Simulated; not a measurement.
# Ge8Fe2La2, PBE: a self-consistent calculation at fixed positions

Program: an electronic-structure code (development build), plane waves with its own PAW datasets. The cell is a known structure type with other elements put in, then strained and with its atoms displaced. It was generated, and needn't be a real material.

## Input

Lengths are in Å, energies in eV and positions fractional. Keys for the starting density, mixing and convergence are left out.

```yaml
crystal:
  lattice:
    - [4.262824, 0.001777, 0.001155]
    - [2.128062, -8.035539, 0.001382]
    - [-0.001861, 0.000688, -6.873405]
  atoms:
    - { symbol: Ge, position: [0.54863, 0.995007, 0.013844] }
    - { symbol: Ge, position: [0.507035, 0.989971, 0.479488] }
    - { symbol: Fe, position: [0.761258, 0.457627, 0.748514] }
    - { symbol: Fe, position: [0.202659, 0.537916, 0.252889] }
    - { symbol: Ge, position: [0.330118, 0.384128, 0.958678] }
    - { symbol: Ge, position: [0.68073, 0.617527, 0.458472] }
    - { symbol: Ge, position: [0.70714, 0.63978, 0.065412] }
    - { symbol: Ge, position: [0.313992, 0.359194, 0.562807] }
    - { symbol: La, position: [0.113155, 0.76982, 0.743771] }
    - { symbol: La, position: [0.867295, 0.234988, 0.240837] }
    - { symbol: Ge, position: [0.946907, 0.158055, 0.743701] }
    - { symbol: Ge, position: [0.080304, 0.852086, 0.248035] }
kpoints:
  mp_grid: { grid: [5, 3, 3], shift: [0.0, 0.5, 0.5] }
magnetization:
  spin_polarized: false
scf:
  occupations: { method: fermi_dirac }
  lower_state_search: "off"
hamiltonian:
  pseudopotentials: { kind: paw }
  xc: pbe
basis:
  ecutwfc: 420
```

## Result

- Free energy: -55824.4889 eV per cell, -4652.0407 eV per atom (its zero depends on the PAW datasets)
- Energy extrapolated to zero smearing: -55824.3553 eV per cell
- Valence electrons: 166
- k-points at the start of the run: 23
- Spin: not polarised

Electrons near each atom are the smooth valence density's integral over a sphere (radii in Å: Ge 1.40, Fe 1.40, La 1.40). The spheres may overlap, only waves up to 11 Å⁻¹ are summed, and the values aren't ionic charges.

| Atom | Electrons |
|---|---|
| Ge 1 | 12.78 |
| Ge 2 | 12.72 |
| Fe 3 | 15.90 |
| Fe 4 | 15.87 |
| Ge 5 | 13.00 |
| Ge 6 | 13.01 |
| Ge 7 | 12.91 |
| Ge 8 | 12.91 |
| La 9 | 8.24 |
| La 10 | 8.26 |
| Ge 11 | 12.80 |
| Ge 12 | 12.82 |

Long-wave Fourier components of the smooth valence density, as its integral over the cell times exp(-iG·r), in electrons:

| h k l | d, Å | Re | Im |
|---|---|---|---|
| 0 1 0 | 8.036 | -22.4 | 0.35 |
| 0 0 1 | 6.873 | -0.62 | -2.98 |
| 0 1 -1 | 5.224 | -23.3 | 3.67 |
| 0 1 1 | 5.223 | 23.7 | -1.88 |
| 1 0 0 | 4.121 | -5.45 | 4.07 |
| 1 1 0 | 4.120 | -9.18 | 2.23 |
| 0 2 0 | 4.018 | 24.1 | 3.51 |
| 1 0 -1 | 3.535 | 13.7 | 3.10 |
| 1 1 -1 | 3.534 | -17.1 | 1.46 |
| 1 0 1 | 3.534 | -12.3 | 3.00 |
| 1 1 1 | 3.533 | 17.1 | 10.6 |
| 0 2 -1 | 3.469 | 7.93 | 4.70 |
| 0 2 1 | 3.469 | -7.56 | -2.68 |
| 0 0 2 | 3.437 | -2.55 | -5.65 |

This state isn't known to be the ground state.
